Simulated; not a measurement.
# Ge2Nd2O8, a composed functional: a self-consistent calculation at fixed positions

Program: an electronic-structure code (development build), plane waves with its own PAW datasets. The cell is a known structure type with other elements put in, then strained and with its atoms displaced. It was generated, and needn't be a real material.

## Input

Lengths are in Å, energies in eV and positions fractional. Keys for the starting density, mixing and convergence are left out.

```yaml
crystal:
  lattice:
    - [-3.66134, 3.569761, 3.318665]
    - [3.58481, -3.554803, 3.217509]
    - [3.733236, 3.626699, -3.302126]
  atoms:
    - { symbol: Ge, position: [0.497844, 0.499413, 0.99651] }
    - { symbol: Ge, position: [0.244256, 0.748224, 0.495523] }
    - { symbol: Nd, position: [0.999662, 0.995268, 0.999363], spin: 3.0 }
    - { symbol: Nd, position: [0.747024, 0.247521, 0.505568], spin: 3.0 }
    - { symbol: O, position: [0.508334, 0.332533, 0.186273] }
    - { symbol: O, position: [0.082184, 0.398735, 0.325807] }
    - { symbol: O, position: [0.145499, 0.317673, 0.812796] }
    - { symbol: O, position: [0.064119, 0.747131, 0.679383] }
    - { symbol: O, position: [0.260288, 0.925909, 0.330021] }
    - { symbol: O, position: [0.671472, 0.491075, 0.818132] }
    - { symbol: O, position: [0.604701, 0.928262, 0.68176] }
    - { symbol: O, position: [0.684054, 0.864728, 0.184178] }
kpoints:
  mp_grid: { grid: [4, 4, 4], shift: [0.5, 0.0, 0.5] }
magnetization:
  spin_polarized: true
scf:
  occupations: { method: fermi_dirac }
hamiltonian:
  pseudopotentials: { kind: paw }
  xc: { exchange: b88, correlation: none }
basis:
  ecutwfc: 420
```

## Result

- Free energy: -27553.2289 eV per cell, -2296.1024 eV per atom (its zero depends on the PAW datasets)
- Energy extrapolated to zero smearing: -27553.0677 eV per cell
- Valence electrons: 104
- k-points at the start of the run: 32
- Spin: collinear
- Total spin moment of the cell: about 4.0 μB

Electrons near each atom are the smooth valence density's integral over a sphere (radii in Å: Ge 1.40, Nd 1.40, O 0.95). The spheres may overlap, only waves up to 11 Å⁻¹ are summed, and the values aren't ionic charges. The spin moments are the program's own, from other spheres that don't overlap.

| Atom | Electrons | Spin moment, μB |
|---|---|---|
| Ge 1 | 15.10 | 0.00 |
| Ge 2 | 15.34 | 0.00 |
| Nd 3 | 11.35 | 2.52 |
| Nd 4 | 11.39 | 2.46 |
| O 5 | 5.72 | -0.14 |
| O 6 | 5.75 | -0.13 |
| O 7 | 5.75 | -0.11 |
| O 8 | 5.69 | -0.15 |
| O 9 | 5.82 | -0.09 |
| O 10 | 5.73 | -0.12 |
| O 11 | 5.72 | -0.16 |
| O 12 | 5.70 | -0.14 |

Long-wave Fourier components of the smooth valence density, as its integral over the cell times exp(-iG·r), in electrons:

| h k l | d, Å | Re | Im |
|---|---|---|---|
| 0 0 1 | 5.182 | -1.09 | 0.55 |
| 1 -1 0 | 5.080 | -0.01 | -0.34 |
| 1 0 -1 | 4.931 | -2.56 | 3.14 |
| 1 0 0 | 4.849 | -3.26 | -3.00 |
| 0 1 -1 | 4.826 | -3.89 | -2.67 |
| 0 1 0 | 4.818 | -3.19 | 3.05 |
| 1 -1 -1 | 3.658 | 43.7 | -0.39 |
| 1 -1 1 | 3.598 | 44.0 | 0.68 |
| 1 1 -1 | 3.267 | 0.42 | -0.11 |
| 1 0 -2 | 2.959 | -11.4 | -10.1 |
| 2 -1 -1 | 2.926 | -12.2 | -11.3 |
| 0 1 -2 | 2.920 | -9.11 | 11.2 |
| 0 1 1 | 2.915 | -9.60 | -10.5 |
| 1 0 1 | 2.906 | -11.1 | 11.2 |

This state isn't known to be the ground state. An open f shell has many self-consistent states, and a run often ends in a higher one.
